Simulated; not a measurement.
# BaNbO3, revPBE: a self-consistent calculation at fixed positions

Program: an electronic-structure code (development build), plane waves with its own PAW datasets. The cell matches entry 2002122 of the Crystallography Open Database, at 1.034 times its volume per atom.

## Input

Lengths are in Å, energies in eV and positions fractional. Keys for the starting density, mixing and convergence are left out.

```yaml
crystal:
  lattice:
    - [4.084876, 0.0, 0.0]
    - [0.0, 4.084876, 0.0]
    - [0.0, 0.0, 4.084876]
  atoms:
    - { symbol: Ba, position: [0.5, 0.5, 0.5] }
    - { symbol: Nb, position: [0.0, 0.0, 0.0] }
    - { symbol: O, position: [0.0, 0.0, 0.5] }
    - { symbol: O, position: [0.5, 0.0, 0.0] }
    - { symbol: O, position: [0.0, 0.5, 0.0] }
kpoints:
  mp_grid: { grid: [5, 5, 5], shift: [0.5, 0.5, 0.5] }
magnetization:
  spin_polarized: false
scf:
  occupations: { method: fermi_dirac, width: 0.1148 }
  lower_state_search: "off"
hamiltonian:
  pseudopotentials: { kind: paw }
  xc: revpbe
basis:
  ecutwfc: 420
```

## Result

- Free energy: -12226.2941 eV per cell, -2445.2588 eV per atom (its zero depends on the PAW datasets)
- Energy extrapolated to zero smearing: -12226.2822 eV per cell
- Valence electrons: 41
- k-points at the start of the run: 10
- Spin: not polarised

Electrons near each atom are the smooth valence density's integral over a sphere (radii in Å: Ba 1.40, Nb 1.40, O 0.95). The spheres may overlap, only waves up to 11 Å⁻¹ are summed, and the values aren't ionic charges.

| Atom | Electrons |
|---|---|
| Ba 1 | 7.43 |
| Nb 2 | 11.90 |
| O 3 | 5.75 |
| O 4 | 5.75 |
| O 5 | 5.75 |

Long-wave Fourier components of the smooth valence density, as its integral over the cell times exp(-iG·r), in electrons:

| h k l | d, Å | Re | Im |
|---|---|---|---|
| 0 0 1 | 4.085 | 8.60 | 0.00 |
| 0 1 0 | 4.085 | 8.60 | 0.00 |
| 1 0 0 | 4.085 | 8.60 | 0.00 |
| 0 1 1 | 2.888 | 5.22 | 0.00 |
| 0 1 -1 | 2.888 | 5.22 | 0.00 |
| 1 0 1 | 2.888 | 5.22 | 0.00 |
| 1 0 -1 | 2.888 | 5.22 | 0.00 |
| 1 1 0 | 2.888 | 5.22 | 0.00 |
| 1 -1 0 | 2.888 | 5.22 | 0.00 |
| 1 1 1 | 2.358 | -8.11 | 0.00 |
| 1 1 -1 | 2.358 | -8.11 | 0.00 |
| 1 -1 1 | 2.358 | -8.11 | 0.00 |
| 1 -1 -1 | 2.358 | -8.11 | 0.00 |
| 0 0 2 | 2.042 | 14.3 | 0.00 |

This state isn't known to be the ground state.
